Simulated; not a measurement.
# K4Sn4Sb4, a composed functional: a self-consistent calculation at fixed positions

Program: an electronic-structure code (development build), plane waves with its own PAW datasets. The cell is a slab in vacuum. It was generated, and needn't be a real material.

## Input

Lengths are in Å, energies in eV and positions fractional. Keys for the starting density, mixing and convergence are left out.

```yaml
crystal:
  lattice:
    - [13.241973, 0.0, 0.0]
    - [-0.001822, -4.406528, 0.0]
    - [0.0, 0.0, 23.51301063]
  atoms:
    - { symbol: K, position: [0.696457, 0.390636, 0.36150199] }
    - { symbol: K, position: [0.697156, 0.915052, 0.52656396] }
    - { symbol: K, position: [0.207352, 0.929269, 0.41513055] }
    - { symbol: K, position: [0.20641, 0.42872, 0.58151393] }
    - { symbol: Sn, position: [0.998076, 0.448807, 0.4731233] }
    - { symbol: Sn, position: [0.99995, 0.963026, 0.63792691] }
    - { symbol: Sn, position: [0.502034, 0.428124, 0.46914165] }
    - { symbol: Sn, position: [0.504881, 0.928287, 0.63849802] }
    - { symbol: Sb, position: [0.393804, 0.429219, 0.36164157] }
    - { symbol: Sb, position: [0.391279, 0.929735, 0.52683844] }
    - { symbol: Sb, position: [0.892522, 0.921474, 0.41725795] }
    - { symbol: Sb, position: [0.894519, 0.458017, 0.57982678] }
kpoints:
  mp_grid: { grid: [2, 4, 1], shift: [0.0, 0.5, 0.0] }
magnetization:
  spin_polarized: false
scf:
  occupations: { method: methfessel_paxton, width: 0.0978 }
  lower_state_search: "off"
hamiltonian:
  pseudopotentials: { kind: paw }
  xc: { exchange: rpw86, correlation: pbe }
efield:
  axis: 3
  dipole_correction: true
basis:
  ecutwfc: 420
```

## Result

- Free energy: -56656.9118 eV per cell, -4721.4093 eV per atom (its zero depends on the PAW datasets)
- Energy extrapolated to zero smearing: -56656.9061 eV per cell
- Valence electrons: 152
- k-points at the start of the run: 4
- Spin: not polarised

Electrons near each atom are the smooth valence density's integral over a sphere (radii in Å: K 1.40, Sn 1.40, Sb 1.40). The spheres may overlap, only waves up to 11 Å⁻¹ are summed, and the values aren't ionic charges.

| Atom | Electrons |
|---|---|
| K 1 | 7.80 |
| K 2 | 7.83 |
| K 3 | 7.82 |
| K 4 | 7.81 |
| Sn 5 | 12.21 |
| Sn 6 | 12.11 |
| Sn 7 | 12.19 |
| Sn 8 | 12.01 |
| Sb 9 | 12.97 |
| Sb 10 | 13.09 |
| Sb 11 | 13.08 |
| Sb 12 | 13.10 |

Long-wave Fourier components of the smooth valence density, as its integral over the cell times exp(-iG·r), in electrons:

| h k l | d, Å | Re | Im |
|---|---|---|---|
| 0 0 1 | 23.513 | -125 | 1.58 |
| 1 0 0 | 13.242 | -0.94 | 0.23 |
| 0 0 2 | 11.757 | 62.0 | -1.32 |
| 1 0 1 | 11.538 | -1.78 | 8.18 |
| 1 0 -1 | 11.538 | -0.04 | -9.00 |
| 1 0 2 | 8.792 | 4.31 | -8.82 |
| 1 0 -2 | 8.792 | 2.74 | 10.1 |
| 0 0 3 | 7.838 | -1.37 | -0.92 |
| 1 0 3 | 6.745 | -1.00 | 0.94 |
| 1 0 -3 | 6.745 | -1.60 | -1.77 |
| 2 0 0 | 6.621 | 36.0 | 33.7 |
| 2 0 1 | 6.373 | -22.8 | -12.6 |
| 2 0 -1 | 6.373 | -34.3 | -44.2 |
| 0 0 4 | 5.878 | -26.9 | 3.55 |

This state isn't known to be the ground state.
